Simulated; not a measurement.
# Si2Re, r2SCAN: a self-consistent calculation at fixed positions

Program: an electronic-structure code (development build), plane waves with its own PAW datasets. The cell is a slab in vacuum. It was generated, and needn't be a real material.

## Input

Lengths are in Å, energies in eV and positions fractional. Keys for the starting density, mixing and convergence are left out.

```yaml
crystal:
  lattice:
    - [3.194558, 0.0, 0.0]
    - [0.095793, -3.10293, 0.0]
    - [0.0, 0.0, 19.99653229]
  atoms:
    - { symbol: Si, position: [0.499258, 0.555794, 0.50513443] }
    - { symbol: Si, position: [0.176228, 0.10591, 0.5749263] }
    - { symbol: Re, position: [0.030197, 0.075884, 0.4250737] }
kpoints:
  mp_grid: { grid: [6, 6, 1], shift: [0.0, 0.5, 0.0] }
magnetization:
  spin_polarized: true
scf:
  occupations: { method: fermi_dirac, width: 0.0348 }
hamiltonian:
  pseudopotentials: { kind: paw }
  xc: r2scan
efield:
  axis: 3
  dipole_correction: true
  amplitude: -0.081
basis:
  ecutwfc: 500
```

## Result

- Free energy: -12154.0110 eV per cell, -4051.3370 eV per atom (its zero depends on the PAW datasets)
- Energy extrapolated to zero smearing: -12154.0078 eV per cell
- Valence electrons: 23
- k-points at the start of the run: 18
- Spin: collinear
- Total spin moment of the cell: about 1.2 μB

Electrons near each atom are the smooth valence density's integral over a sphere (radii in Å: Si 1.40, Re 1.40). The spheres may overlap, only waves up to 11 Å⁻¹ are summed, and the values aren't ionic charges. The spin moments are the program's own, from other spheres that don't overlap.

| Atom | Electrons | Spin moment, μB |
|---|---|---|
| Si 1 | 3.56 | -0.03 |
| Si 2 | 3.20 | -0.04 |
| Re 3 | 13.24 | 1.01 |

Long-wave Fourier components of the smooth valence density, as the integral over the cell of the density times exp(-iG·r), in electrons:

| h k l | d, Å | Re | Im |
|---|---|---|---|
| 0 0 1 | 19.997 | -20.5 | -4.81 |
| 0 0 2 | 9.998 | 14.0 | 8.29 |
| 0 0 3 | 6.665 | -5.66 | -9.62 |
| 0 0 4 | 4.999 | -1.82 | 8.65 |
| 0 0 5 | 3.999 | 6.76 | -5.89 |
| 0 0 6 | 3.333 | -8.59 | 2.28 |
| 1 0 0 | 3.193 | 7.74 | -2.78 |
| 1 0 1 | 3.153 | -7.00 | -1.10 |
| 1 0 -1 | 3.153 | -6.45 | 5.99 |
| 0 1 0 | 3.103 | 7.23 | -4.18 |
| 0 1 1 | 3.066 | -7.70 | 0.71 |
| 0 1 -1 | 3.066 | -4.87 | 6.59 |
| 1 0 2 | 3.042 | 4.52 | 4.60 |
| 1 0 -2 | 3.042 | 3.50 | -7.74 |

This state isn't known to be the ground state.
